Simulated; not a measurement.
# Ba2Pd4S4, PBE: a self-consistent calculation at fixed positions

Program: an electronic-structure code (development build), plane waves with its own PAW datasets. The cell is a known structure type with other elements put in, then strained and with its atoms displaced. It was generated, and needn't be a real material.

## Input

Lengths are in Å, energies in eV and positions fractional. Keys for the starting density, mixing and convergence are left out.

```yaml
crystal:
  lattice:
    - [0.028466, 6.312234, 0.045777]
    - [6.296098, 0.028466, 0.003608]
    - [3.158672, 3.124545, -6.312097]
  atoms:
    - { symbol: Ba, position: [0.389775, 0.608081, 0.739572] }
    - { symbol: Ba, position: [0.626596, 0.327371, 0.26583] }
    - { symbol: Pd, position: [0.007743, 0.48313, 0.520899] }
    - { symbol: Pd, position: [0.495805, 0.99157, 0.004437] }
    - { symbol: Pd, position: [0.991624, 0.023951, 0.48576] }
    - { symbol: Pd, position: [0.001502, 0.000765, 0.000829] }
    - { symbol: S, position: [0.12473, 0.376632, 0.231019] }
    - { symbol: S, position: [0.372668, 0.176355, 0.730963] }
    - { symbol: S, position: [0.879466, 0.604886, 0.760416] }
    - { symbol: S, position: [0.616727, 0.827483, 0.265321] }
kpoints:
  mp_grid: { grid: [3, 3, 3], shift: [0.5, 0.0, 0.5] }
magnetization:
  spin_polarized: false
scf:
  occupations: { method: fermi_dirac }
  lower_state_search: "off"
hamiltonian:
  pseudopotentials: { kind: paw }
  xc: pbe
basis:
  ecutwfc: 420
```

## Result

- Free energy: -43405.6134 eV per cell, -4340.5613 eV per atom (its zero depends on the PAW datasets)
- Energy extrapolated to zero smearing: -43405.4917 eV per cell
- Valence electrons: 116
- k-points at the start of the run: 14
- Spin: not polarised

Electrons near each atom are the smooth valence density's integral over a sphere (radii in Å: Ba 1.40, Pd 1.40, S 1.32). The spheres may overlap, only waves up to 11 Å⁻¹ are summed, and the values aren't ionic charges.

| Atom | Electrons |
|---|---|
| Ba 1 | 7.42 |
| Ba 2 | 7.38 |
| Pd 3 | 17.28 |
| Pd 4 | 17.17 |
| Pd 5 | 17.27 |
| Pd 6 | 17.18 |
| S 7 | 5.52 |
| S 8 | 5.48 |
| S 9 | 5.50 |
| S 10 | 5.47 |

Long-wave Fourier components of the smooth valence density, as its integral over the cell times exp(-iG·r), in electrons:

| h k l | d, Å | Re | Im |
|---|---|---|---|
| 0 0 1 | 6.336 | -1.18 | 0.19 |
| 1 0 0 | 5.683 | 21.1 | -0.28 |
| 0 1 0 | 5.641 | 19.8 | -5.55 |
| 0 1 1 | 5.636 | 22.7 | -1.68 |
| 1 0 1 | 5.617 | -19.4 | -0.08 |
| 1 1 1 | 4.478 | -1.61 | -1.98 |
| 1 -1 0 | 4.437 | 0.99 | 5.83 |
| 1 1 0 | 3.676 | -4.36 | -2.36 |
| 1 -1 -1 | 3.651 | -4.62 | -3.59 |
| 1 1 2 | 3.638 | 4.71 | 3.03 |
| 1 -1 1 | 3.619 | 4.28 | -4.44 |
| 1 0 -1 | 3.534 | -30.3 | -1.45 |
| 0 1 -1 | 3.510 | 30.5 | 9.08 |
| 0 1 2 | 3.506 | 32.3 | 3.67 |

This state isn't known to be the ground state.
